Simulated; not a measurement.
# Br2O2Re2, a composed functional: a self-consistent calculation at fixed positions

Program: an electronic-structure code (development build), plane waves with its own PAW datasets. The cell is a known structure type with other elements put in, at an estimated volume. It was generated, and needn't be a real material.

## Input

Lengths are in Å, energies in eV and positions fractional. Keys for the starting density, mixing and convergence are left out.

```yaml
crystal:
  lattice:
    - [3.453296, 0.0, 0.0]
    - [0.0, 3.846041, 0.0]
    - [0.0, 0.0, 8.461814]
  atoms:
    - { symbol: Br, position: [0.25, 0.25, 0.16758] }
    - { symbol: Br, position: [0.75, 0.75, 0.83242] }
    - { symbol: O, position: [0.75, 0.75, 0.4679] }
    - { symbol: O, position: [0.25, 0.25, 0.5321] }
    - { symbol: Re, position: [0.75, 0.25, 0.39341] }
    - { symbol: Re, position: [0.25, 0.75, 0.60659] }
kpoints:
  mp_grid: { grid: [3, 3, 1], shift: [0, 0, 0] }
magnetization:
  spin_polarized: false
scf:
  occupations: { method: fermi_dirac, width: 0.0129 }
hamiltonian:
  pseudopotentials: { kind: paw }
  xc: { exchange: pbesol, correlation: pbesol, exx: { coeff: 0.31 } }
basis:
  ecutwfc: 420
```

## Result

The hybrid ran on the mesh above. Its free energy and density were then corrected to a 5×5×2 mesh, by adding the change that a PBEsol run showed between the two meshes.

- Free energy: -28192.3911 eV per cell, -4698.7318 eV per atom (its zero depends on the PAW datasets)
- Valence electrons: 56
- k-points at the start of the run: 4
- Spin: not polarised

Electrons near each atom are the smooth valence density's integral over a sphere (radii in Å: Br 1.40, O 0.95, Re 1.40). The spheres may overlap, only waves up to 11 Å⁻¹ are summed, and the values aren't ionic charges.

| Atom | Electrons |
|---|---|
| Br 1 | 6.15 |
| Br 2 | 6.15 |
| O 3 | 5.86 |
| O 4 | 5.86 |
| Re 5 | 13.83 |
| Re 6 | 13.83 |

Long-wave Fourier components of the smooth valence density, as its integral over the cell times exp(-iG·r), in electrons:

| h k l | d, Å | Re | Im |
|---|---|---|---|
| 0 0 1 | 8.462 | -26.6 | 0.00 |
| 0 0 2 | 4.231 | 9.72 | 0.00 |
| 0 1 1 | 3.501 | -16.0 | 0.00 |
| 0 1 -1 | 3.501 | 16.0 | 0.00 |
| 1 0 1 | 3.197 | 7.06 | 0.00 |
| 1 0 -1 | 3.197 | -7.06 | 0.00 |
| 0 1 2 | 2.846 | 7.40 | 0.00 |
| 0 1 -2 | 2.846 | -7.40 | 0.00 |
| 0 0 3 | 2.821 | -5.53 | 0.00 |
| 1 0 2 | 2.675 | -20.8 | 0.00 |
| 1 0 -2 | 2.675 | 20.8 | 0.00 |
| 1 1 0 | 2.570 | 1.82 | 0.00 |
| 1 -1 0 | 2.570 | -1.82 | 0.00 |
| 1 1 1 | 2.459 | -4.36 | 0.00 |

A later search on this cell and these settings reached a state 73 meV per atom lower, so the state above isn't the ground state.
